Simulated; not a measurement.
# Ta4Te4Se4Sn, PBE: a self-consistent calculation at fixed positions

Program: an electronic-structure code (development build), plane waves with its own PAW datasets. The cell is a known structure type with other elements put in, then strained and with its atoms displaced. It was generated, and needn't be a real material.

## Input

Lengths are in Å, energies in eV and positions fractional. Keys for the starting density, mixing and convergence are left out.

```yaml
crystal:
  lattice:
    - [0.018165, 5.294878, 5.302248]
    - [5.29852, 0.000361, 5.320053]
    - [5.315846, 5.330008, -0.016965]
  atoms:
    - { symbol: Ta, position: [0.592753, 0.606844, 0.601586] }
    - { symbol: Ta, position: [0.208952, 0.586725, 0.604852] }
    - { symbol: Ta, position: [0.594666, 0.599301, 0.213364] }
    - { symbol: Ta, position: [0.600769, 0.190269, 0.603584] }
    - { symbol: Te, position: [0.865452, 0.870592, 0.863506] }
    - { symbol: Te, position: [0.417103, 0.860222, 0.853909] }
    - { symbol: Te, position: [0.855, 0.869981, 0.410395] }
    - { symbol: Te, position: [0.864203, 0.413763, 0.852415] }
    - { symbol: Se, position: [0.366816, 0.370728, 0.363836] }
    - { symbol: Se, position: [0.898238, 0.362825, 0.374236] }
    - { symbol: Se, position: [0.373374, 0.378134, 0.887703] }
    - { symbol: Se, position: [0.369507, 0.898856, 0.358064] }
    - { symbol: Sn, position: [0.006728, 0.00543, 0.995264] }
kpoints:
  mp_grid: { grid: [3, 3, 3], shift: [0.5, 0.5, 0.0] }
magnetization:
  spin_polarized: false
scf:
  occupations: { method: fermi_dirac }
  lower_state_search: "off"
hamiltonian:
  pseudopotentials: { kind: paw }
  xc: pbe
basis:
  ecutwfc: 420
```

## Result

- Free energy: -95553.2967 eV per cell, -7350.2536 eV per atom (its zero depends on the PAW datasets)
- Energy extrapolated to zero smearing: -95553.1669 eV per cell
- Valence electrons: 194
- k-points at the start of the run: 14
- Spin: not polarised

Electrons near each atom are the smooth valence density's integral over a sphere (radii in Å: Ta 1.40, Te 1.40, Se 1.40, Sn 1.40). The spheres may overlap, only waves up to 11 Å⁻¹ are summed, and the values aren't ionic charges.

| Atom | Electrons |
|---|---|
| Ta 1 | 11.50 |
| Ta 2 | 11.45 |
| Ta 3 | 11.42 |
| Ta 4 | 11.43 |
| Te 5 | 14.39 |
| Te 6 | 14.43 |
| Te 7 | 14.39 |
| Te 8 | 14.40 |
| Se 9 | 15.29 |
| Se 10 | 15.24 |
| Se 11 | 15.38 |
| Se 12 | 15.30 |
| Sn 13 | 12.77 |

Long-wave Fourier components of the smooth valence density, as its integral over the cell times exp(-iG·r), in electrons:

| h k l | d, Å | Re | Im |
|---|---|---|---|
| 0 0 1 | 6.158 | -15.3 | 11.5 |
| 1 1 1 | 6.132 | -11.7 | -8.05 |
| 0 1 0 | 6.131 | -12.9 | 8.86 |
| 1 0 0 | 6.104 | -15.4 | 9.18 |
| 1 1 0 | 5.319 | 12.3 | -0.20 |
| 1 0 1 | 5.312 | 11.4 | -0.87 |
| 0 1 1 | 5.298 | 11.8 | -0.33 |
| 0 1 -1 | 3.771 | 14.2 | 2.10 |
| 1 1 2 | 3.764 | 14.3 | 3.29 |
| 1 2 1 | 3.754 | 12.8 | -0.98 |
| 1 0 -1 | 3.753 | 15.1 | -1.47 |
| 2 1 1 | 3.747 | 14.3 | 0.85 |
| 1 -1 0 | 3.739 | 14.7 | 5.25 |
| 1 0 2 | 3.215 | 18.2 | 8.44 |

This state isn't known to be the ground state.
